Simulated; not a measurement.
# Ti3Nb, a composed functional: a self-consistent calculation at fixed positions

Program: an electronic-structure code (development build), plane waves with its own PAW datasets. The cell is a known structure type with other elements put in, at an estimated volume. It was generated, and needn't be a real material.

## Input

Lengths are in Å, energies in eV and positions fractional. Keys for the starting density, mixing and convergence are left out.

```yaml
crystal:
  lattice:
    - [3.891625, 0.0, 0.0]
    - [0.0, 3.891625, 0.0]
    - [0.0, 0.0, 3.891625]
  atoms:
    - { symbol: Ti, position: [0.0, 0.5, 0.5], spin: 1.0 }
    - { symbol: Ti, position: [0.5, 0.0, 0.5], spin: 1.0 }
    - { symbol: Ti, position: [0.5, 0.5, 0.0], spin: 1.0 }
    - { symbol: Nb, position: [0.0, 0.0, 0.0], spin: 1.0 }
kpoints:
  mp_grid: { grid: [3, 3, 3], shift: [0, 0, 0] }
magnetization:
  spin_polarized: true
scf:
  occupations: { method: fermi_dirac }
hamiltonian:
  pseudopotentials: { kind: paw }
  xc:
    exchange: pbe
    correlation: pbe
    exx: { coeff: 0.118, omega: 0.269 }
basis:
  ecutwfc: 420
```

## Result

The hybrid ran on the mesh above. Its free energy and density were then corrected to a 5×5×5 mesh, by adding the change that a PBE run showed between the two meshes.

- Free energy: -12049.9317 eV per cell, -3012.4829 eV per atom (its zero depends on the PAW datasets)
- Valence electrons: 49
- k-points at the start of the run: 4
- Spin: collinear, with every site's spin moment under 0.01 μB

Electrons near each atom are the smooth valence density's integral over a sphere (radii in Å: Ti 1.40, Nb 1.40). The spheres may overlap, only waves up to 11 Å⁻¹ are summed, and the values aren't ionic charges.

| Atom | Electrons |
|---|---|
| Ti 1 | 11.34 |
| Ti 2 | 11.34 |
| Ti 3 | 11.34 |
| Nb 4 | 11.80 |

Long-wave Fourier components of the smooth valence density, as its integral over the cell times exp(-iG·r), in electrons:

| h k l | d, Å | Re | Im |
|---|---|---|---|
| 0 0 1 | 3.892 | -0.04 | 0.00 |
| 0 1 0 | 3.892 | -0.04 | 0.00 |
| 1 0 0 | 3.892 | -0.04 | 0.00 |
| 0 1 1 | 2.752 | -0.62 | 0.00 |
| 0 1 -1 | 2.752 | -0.62 | 0.00 |
| 1 0 1 | 2.752 | -0.62 | 0.00 |
| 1 0 -1 | 2.752 | -0.62 | 0.00 |
| 1 1 0 | 2.752 | -0.62 | 0.00 |
| 1 -1 0 | 2.752 | -0.62 | 0.00 |
| 1 1 1 | 2.247 | 21.1 | 0.00 |
| 1 1 -1 | 2.247 | 21.1 | 0.00 |
| 1 -1 1 | 2.247 | 21.1 | 0.00 |
| 1 -1 -1 | 2.247 | 21.1 | 0.00 |
| 0 0 2 | 1.946 | 17.4 | 0.00 |

This state isn't known to be the ground state.
